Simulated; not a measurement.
# As2S6Ba2, PBE: a self-consistent calculation at fixed positions

Program: an electronic-structure code (development build), plane waves with its own PAW datasets. The cell is a known structure type with other elements put in, then strained and with its atoms displaced. It was generated, and needn't be a real material.

## Input

Lengths are in Å, energies in eV and positions fractional. Keys for the starting density, mixing and convergence are left out.

```yaml
crystal:
  lattice:
    - [7.023986, 0.109432, -0.132117]
    - [-3.417223, 6.064774, 0.067627]
    - [-0.113382, 0.001555, 6.02205]
  atoms:
    - { symbol: As, position: [0.999449, 0.994666, 0.993773] }
    - { symbol: As, position: [0.997046, 0.005491, 0.509633] }
    - { symbol: S, position: [0.150641, 0.323652, 0.250128] }
    - { symbol: S, position: [0.843349, 0.166758, 0.745138] }
    - { symbol: S, position: [0.674142, 0.844203, 0.26712] }
    - { symbol: S, position: [0.822685, 0.662712, 0.746518] }
    - { symbol: S, position: [0.169515, 0.837645, 0.242664] }
    - { symbol: S, position: [0.333211, 0.170946, 0.748165] }
    - { symbol: Ba, position: [0.326028, 0.661863, 0.753726] }
    - { symbol: Ba, position: [0.674389, 0.3349, 0.234808] }
kpoints:
  mp_grid: { grid: [3, 3, 3], shift: [0.0, 0.0, 0.5] }
magnetization:
  spin_polarized: false
scf:
  occupations: { method: fermi_dirac }
  lower_state_search: "off"
hamiltonian:
  pseudopotentials: { kind: paw }
  xc: pbe
basis:
  ecutwfc: 420
```

## Result

- Free energy: -27032.0193 eV per cell, -2703.2019 eV per atom (its zero depends on the PAW datasets)
- Energy extrapolated to zero smearing: -27031.9667 eV per cell
- Valence electrons: 86
- k-points at the start of the run: 14
- Spin: not polarised

Electrons near each atom are the smooth valence density's integral over a sphere (radii in Å: As 1.40, S 1.32, Ba 1.40). The spheres may overlap, only waves up to 11 Å⁻¹ are summed, and the values aren't ionic charges.

| Atom | Electrons |
|---|---|
| As 1 | 13.94 |
| As 2 | 14.00 |
| S 3 | 5.24 |
| S 4 | 5.30 |
| S 5 | 5.24 |
| S 6 | 5.23 |
| S 7 | 5.23 |
| S 8 | 5.23 |
| Ba 9 | 7.28 |
| Ba 10 | 7.28 |

Long-wave Fourier components of the smooth valence density, as its integral over the cell times exp(-iG·r), in electrons:

| h k l | d, Å | Re | Im |
|---|---|---|---|
| 1 0 0 | 6.171 | 25.4 | 0.62 |
| 0 1 0 | 6.117 | 24.4 | -0.60 |
| 0 0 1 | 6.019 | 0.25 | 1.32 |
| 1 -1 0 | 6.007 | 24.2 | 0.82 |
| 1 0 -1 | 4.380 | -3.18 | -1.20 |
| 1 -1 -1 | 4.324 | 1.92 | -3.86 |
| 0 1 1 | 4.293 | -3.14 | 0.68 |
| 0 1 -1 | 4.287 | 2.12 | -0.01 |
| 1 0 1 | 4.240 | 2.93 | 0.16 |
| 1 -1 1 | 4.184 | -3.10 | 0.09 |
| 1 1 0 | 3.575 | 23.8 | -0.43 |
| 2 -1 0 | 3.509 | 23.4 | 1.63 |
| 1 -2 0 | 3.479 | 23.3 | 0.62 |
| 1 1 -1 | 3.098 | 1.23 | -0.43 |

This state isn't known to be the ground state.
